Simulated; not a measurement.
# SbCuSn3, PBE0: a self-consistent calculation at fixed positions

Program: an electronic-structure code (development build), plane waves with its own PAW datasets. The cell is a known structure type with other elements put in, then strained and with its atoms displaced. It was generated, and needn't be a real material.

## Input

Lengths are in Å, energies in eV and positions fractional. Keys for the starting density, mixing and convergence are left out.

```yaml
crystal:
  lattice:
    - [-0.02288, 4.469828, -0.018683]
    - [4.425696, -0.02288, 0.002334]
    - [2.198479, 2.246921, -5.601334]
  atoms:
    - { symbol: Sb, position: [0.157072, 0.16082, 0.719185] }
    - { symbol: Cu, position: [0.518327, 0.514378, 0.977406] }
    - { symbol: Sn, position: [0.85901, 0.358531, 0.233889] }
    - { symbol: Sn, position: [0.393002, 0.888776, 0.263701] }
    - { symbol: Sn, position: [0.777978, 0.752487, 0.44753] }
kpoints:
  mp_grid: { grid: [3, 3, 2], shift: [0, 0, 0] }
magnetization:
  spin_polarized: false
scf:
  occupations: { method: fermi_dirac }
hamiltonian:
  pseudopotentials: { kind: paw }
  xc: pbe0
basis:
  ecutwfc: 420
```

## Result

The hybrid ran on the mesh above. Its free energy and density were then corrected to a 4×5×3 mesh, by adding the change that a PBE run showed between the two meshes.

- Free energy: -31189.4942 eV per cell, -6237.8988 eV per atom (its zero depends on the PAW datasets)
- Valence electrons: 76
- k-points at the start of the run: 10
- Spin: not polarised

Electrons near each atom are the smooth valence density's integral over a sphere (radii in Å: Sb 1.40, Cu 1.40, Sn 1.40). The spheres may overlap, only waves up to 11 Å⁻¹ are summed, and the values aren't ionic charges.

| Atom | Electrons |
|---|---|
| Sb 1 | 12.89 |
| Cu 2 | 18.44 |
| Sn 3 | 12.57 |
| Sn 4 | 12.60 |
| Sn 5 | 12.82 |

Long-wave Fourier components of the smooth valence density, as its integral over the cell times exp(-iG·r), in electrons:

| h k l | d, Å | Re | Im |
|---|---|---|---|
| 0 0 1 | 5.593 | 4.03 | -12.2 |
| 1 0 1 | 4.162 | -4.10 | 0.09 |
| 1 0 0 | 4.139 | -9.92 | 4.27 |
| 0 1 0 | 4.117 | -8.92 | 1.00 |
| 0 1 1 | 4.114 | -7.84 | -5.74 |
| 1 -1 0 | 3.161 | 15.6 | -1.27 |
| 1 1 1 | 3.129 | 15.9 | -2.05 |
| 1 0 2 | 2.875 | -21.6 | 6.17 |
| 0 1 -1 | 2.853 | -24.4 | -7.12 |
| 1 0 -1 | 2.852 | -25.6 | -6.57 |
| 0 1 2 | 2.850 | -28.7 | 11.4 |
| 0 0 2 | 2.796 | -3.07 | 5.31 |
| 1 -1 1 | 2.760 | 4.84 | 23.3 |
| 1 -1 -1 | 2.744 | 5.45 | -21.8 |

This state isn't known to be the ground state.
